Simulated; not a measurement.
# Br6OsRb2, r2SCAN: a self-consistent calculation at fixed positions

Program: an electronic-structure code (development build), plane waves with its own PAW datasets. The cell is a known structure type with other elements put in, at an estimated volume. It was generated, and needn't be a real material.

## Input

Lengths are in Å, energies in eV and positions fractional. Keys for the starting density, mixing and convergence are left out.

```yaml
crystal:
  lattice:
    - [0.0, 5.115065, 5.115065]
    - [5.115065, 0.0, 5.115065]
    - [5.115065, 5.115065, 0.0]
  atoms:
    - { symbol: Br, position: [0.762, 0.238, 0.238] }
    - { symbol: Br, position: [0.238, 0.762, 0.238] }
    - { symbol: Br, position: [0.238, 0.762, 0.762] }
    - { symbol: Br, position: [0.762, 0.238, 0.762] }
    - { symbol: Br, position: [0.238, 0.238, 0.762] }
    - { symbol: Br, position: [0.762, 0.762, 0.238] }
    - { symbol: Os, position: [0.0, 0.0, 0.0] }
    - { symbol: Rb, position: [0.25, 0.25, 0.25] }
    - { symbol: Rb, position: [0.75, 0.75, 0.75] }
kpoints:
  mp_grid: { grid: [3, 3, 3], shift: [0.0, 0.0, 0.0] }
magnetization:
  spin_polarized: false
scf:
  occupations: { method: fermi_dirac }
  lower_state_search: "off"
hamiltonian:
  pseudopotentials: { kind: paw }
  xc: r2scan
basis:
  ecutwfc: 500
```

## Result

- Free energy: -34720.1674 eV per cell, -3857.7964 eV per atom (its zero depends on the PAW datasets)
- Energy extrapolated to zero smearing: -34720.0370 eV per cell
- Valence electrons: 76
- k-points at the start of the run: 4
- Spin: not polarised

Electrons near each atom are the smooth valence density's integral over a sphere (radii in Å: Br 1.40, Os 1.40, Rb 1.40). The spheres may overlap, only waves up to 11 Å⁻¹ are summed, and the values aren't ionic charges.

| Atom | Electrons |
|---|---|
| Br 1 | 6.18 |
| Br 2 | 6.18 |
| Br 3 | 6.18 |
| Br 4 | 6.18 |
| Br 5 | 6.18 |
| Br 6 | 6.18 |
| Os 7 | 14.94 |
| Rb 8 | 7.45 |
| Rb 9 | 7.45 |

Long-wave Fourier components of the smooth valence density, as its integral over the cell times exp(-iG·r), in electrons:

| h k l | d, Å | Re | Im |
|---|---|---|---|
| 0 1 0 | 5.906 | 16.0 | 0.00 |
| 1 0 0 | 5.906 | 16.0 | 0.00 |
| 1 1 1 | 5.906 | 16.0 | 0.00 |
| 0 0 1 | 5.906 | 16.0 | 0.00 |
| 0 1 1 | 5.115 | 10.2 | 0.00 |
| 1 0 1 | 5.115 | 10.2 | 0.00 |
| 1 1 0 | 5.115 | 10.2 | 0.00 |
| 1 2 1 | 3.617 | 13.2 | 0.00 |
| 1 -1 0 | 3.617 | 13.2 | 0.00 |
| 2 1 1 | 3.617 | 13.2 | 0.00 |
| 0 1 -1 | 3.617 | 13.2 | 0.00 |
| 1 0 -1 | 3.617 | 13.2 | 0.00 |
| 1 1 2 | 3.617 | 13.2 | 0.00 |
| 0 2 1 | 3.084 | 8.83 | 0.00 |

This state isn't known to be the ground state.
